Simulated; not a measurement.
# Cs2Ho2Zn2Te6, LDA +U: a self-consistent calculation at fixed positions

Program: an electronic-structure code (development build), plane waves with its own PAW datasets. The cell is strained, with displaced atoms. It was generated, and needn't be a real material.

## Input

Lengths are in Å, energies in eV and positions fractional. Keys for the starting density, mixing and convergence are left out.

```yaml
crystal:
  lattice:
    - [4.229884, 0.048813, 0.001454]
    - [2.021686, -8.104338, 0.009387]
    - [-0.003847, 0.011998, -12.172924]
  atoms:
    - { symbol: Cs, position: [0.787094, 0.510459, 0.753031] }
    - { symbol: Cs, position: [0.272464, 0.469852, 0.235396] }
    - { symbol: Ho, position: [0.984656, 0.023352, 0.006967] }
    - { symbol: Ho, position: [0.065462, 0.008456, 0.490174] }
    - { symbol: Zn, position: [0.437347, 0.089724, 0.762395] }
    - { symbol: Zn, position: [0.496631, 0.915039, 0.245847] }
    - { symbol: Te, position: [0.390395, 0.243492, 0.953722] }
    - { symbol: Te, position: [0.641269, 0.749156, 0.448061] }
    - { symbol: Te, position: [0.583746, 0.759015, 0.059363] }
    - { symbol: Te, position: [0.378768, 0.233719, 0.558763] }
    - { symbol: Te, position: [0.062469, 0.884632, 0.753819] }
    - { symbol: Te, position: [0.960478, 0.113598, 0.251648] }
kpoints:
  mp_grid: { grid: [5, 3, 2], shift: [0.5, 0.5, 0.5] }
magnetization:
  spin_polarized: false
scf:
  occupations: { method: fermi_dirac, width: 0.1337 }
hamiltonian:
  pseudopotentials: { kind: paw }
  xc: lda
  hubbard:
    projectors: all-electron-ortho-atomic
    sites: [{ species: Ho, l: f, u_eff: 3.77 }]
basis:
  ecutwfc: 420
```

## Result

- Free energy: -80667.1100 eV per cell, -6722.2592 eV per atom (its zero depends on the PAW datasets)
- Energy extrapolated to zero smearing: -80666.9178 eV per cell
- Valence electrons: 180
- k-points at the start of the run: 15
- Spin: not polarised

Electrons near each atom are the smooth valence density's integral over a sphere (radii in Å: Cs 1.40, Ho 1.40, Zn 1.40, Te 1.40). The spheres may overlap, only waves up to 11 Å⁻¹ are summed, and the values aren't ionic charges.

| Atom | Electrons |
|---|---|
| Cs 1 | 6.67 |
| Cs 2 | 6.68 |
| Ho 3 | 18.98 |
| Ho 4 | 18.99 |
| Zn 5 | 11.23 |
| Zn 6 | 11.29 |
| Te 7 | 14.29 |
| Te 8 | 14.14 |
| Te 9 | 14.20 |
| Te 10 | 14.24 |
| Te 11 | 14.18 |
| Te 12 | 14.28 |

Eigenvalues of the Hubbard occupation matrices (for one spin):

- Ho 3 4f: 0.06 0.22 1.00 1.00 1.00 1.00 1.00
- Ho 4 4f: 0.03 0.24 0.99 1.00 1.00 1.00 1.00

Long-wave Fourier components of the smooth valence density, as the integral over the cell of the density times exp(-iG·r), in electrons:

| h k l | d, Å | Re | Im |
|---|---|---|---|
| 0 0 1 | 12.173 | 2.49 | -2.71 |
| 0 1 0 | 8.127 | 68.0 | -4.84 |
| 0 1 -1 | 6.766 | -9.51 | -0.54 |
| 0 1 1 | 6.753 | 9.96 | -4.46 |
| 0 0 2 | 6.087 | 17.5 | -0.95 |
| 0 1 -2 | 4.877 | 10.4 | -5.04 |
| 0 1 2 | 4.867 | 10.3 | -1.38 |
| 1 0 0 | 4.116 | -0.41 | -11.1 |
| 1 1 0 | 4.070 | 0.26 | -13.6 |
| 0 2 0 | 4.064 | 5.60 | -7.56 |
| 0 0 3 | 4.058 | -4.01 | -5.74 |
| 1 0 -1 | 3.899 | -14.0 | 3.68 |
| 1 0 1 | 3.899 | 8.63 | 5.10 |
| 1 1 -1 | 3.861 | 22.2 | 9.45 |

This state isn't known to be the ground state. Spin polarisation was switched off, and a magnetic state may lie much lower.
